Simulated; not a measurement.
# Cd2Li4Ge2S8, PBE: a self-consistent calculation at fixed positions

Program: an electronic-structure code (development build), plane waves with its own PAW datasets. The cell is a crystal's, with a point defect. It was generated, and needn't be a real material. It carries a charge of -1 e.

## Input

Lengths are in Å, energies in eV and positions fractional. Keys for the starting density, mixing and convergence are left out.

```yaml
crystal:
  lattice:
    - [7.91515, -0.073432, -0.201922]
    - [-0.065008, 6.962821, -0.039981]
    - [-0.166206, -0.037173, 6.421513]
  atoms:
    - { symbol: Cd, position: [0.993373, 0.856372, 0.363528] }
    - { symbol: Cd, position: [0.481756, 0.115019, 0.869032] }
    - { symbol: Li, position: [0.533567, 0.794034, 0.385412] }
    - { symbol: Ge, position: [0.992909, 0.121558, 0.898046] }
    - { symbol: Li, position: [0.73428, 0.66857, 0.863578] }
    - { symbol: Li, position: [0.757278, 0.324398, 0.37771] }
    - { symbol: Li, position: [0.25794, 0.677822, 0.869928] }
    - { symbol: Ge, position: [0.249113, 0.331975, 0.396497] }
    - { symbol: S, position: [0.985832, 0.850298, 0.777402] }
    - { symbol: S, position: [0.488257, 0.163812, 0.284359] }
    - { symbol: S, position: [0.711406, 0.680702, 0.280158] }
    - { symbol: S, position: [0.767977, 0.324651, 0.773059] }
    - { symbol: S, position: [0.272138, 0.67484, 0.274719] }
    - { symbol: S, position: [0.267911, 0.350205, 0.790817] }
    - { symbol: S, position: [0.527538, 0.8258, 0.709097] }
    - { symbol: S, position: [0.994519, 0.175447, 0.227211] }
kpoints:
  mp_grid: { grid: [3, 3, 3], shift: [0.5, 0.5, 0.5] }
magnetization:
  spin_polarized: true
scf:
  occupations: { method: gaussian, width: 0.0529 }
hamiltonian:
  pseudopotentials: { kind: paw }
  xc: pbe
total_charge: -1
basis:
  ecutwfc: 420
```

## Result

- Free energy: -33136.8188 eV per cell, -2071.0512 eV per atom (its zero depends on the PAW datasets)
- Energy extrapolated to zero smearing: -33136.8176 eV per cell
- Valence electrons: 129
- k-points at the start of the run: 14
- Spin: collinear
- Total spin moment of the cell: about 0.9 μB

Electrons near each atom are the smooth valence density's integral over a sphere (radii in Å: Cd 1.40, Li 1.40, Ge 1.40, S 1.32). The spheres may overlap, only waves up to 11 Å⁻¹ are summed, and the values aren't ionic charges. The spin moments are the program's own, from other spheres that don't overlap.

| Atom | Electrons | Spin moment, μB |
|---|---|---|
| Cd 1 | 18.78 | 0.00 |
| Cd 2 | 18.88 | 0.00 |
| Li 3 | 4.15 | 0.00 |
| Ge 4 | 13.32 | 0.01 |
| Li 5 | 2.96 | 0.00 |
| Li 6 | 2.76 | 0.00 |
| Li 7 | 2.76 | 0.00 |
| Ge 8 | 12.75 | 0.13 |
| S 9 | 5.54 | 0.01 |
| S 10 | 5.28 | 0.10 |
| S 11 | 5.43 | 0.01 |
| S 12 | 5.27 | 0.02 |
| S 13 | 5.26 | 0.11 |
| S 14 | 5.29 | 0.13 |
| S 15 | 5.49 | 0.01 |
| S 16 | 5.56 | 0.06 |

Long-wave Fourier components of the smooth valence density, as the integral over the cell of the density times exp(-iG·r), in electrons:

| h k l | d, Å | Re | Im |
|---|---|---|---|
| 1 0 0 | 7.906 | 7.90 | -9.25 |
| 0 1 0 | 6.962 | 25.5 | -12.2 |
| 0 0 1 | 6.415 | -0.39 | -0.45 |
| 1 -1 0 | 5.275 | 18.0 | -6.06 |
| 1 1 0 | 5.176 | -4.20 | 16.9 |
| 1 0 -1 | 5.112 | -2.74 | 20.6 |
| 1 0 1 | 4.860 | -12.9 | -9.90 |
| 0 1 -1 | 4.747 | -2.90 | -23.4 |
| 0 1 1 | 4.689 | 25.2 | -6.47 |
| 1 -1 -1 | 4.125 | -11.3 | 15.8 |
| 1 1 -1 | 4.115 | -6.47 | -3.16 |
| 1 -1 1 | 4.025 | -13.5 | -13.9 |
| 2 0 0 | 3.953 | 26.6 | 5.88 |
| 1 1 1 | 3.946 | 7.48 | -15.6 |

This state isn't known to be the ground state.
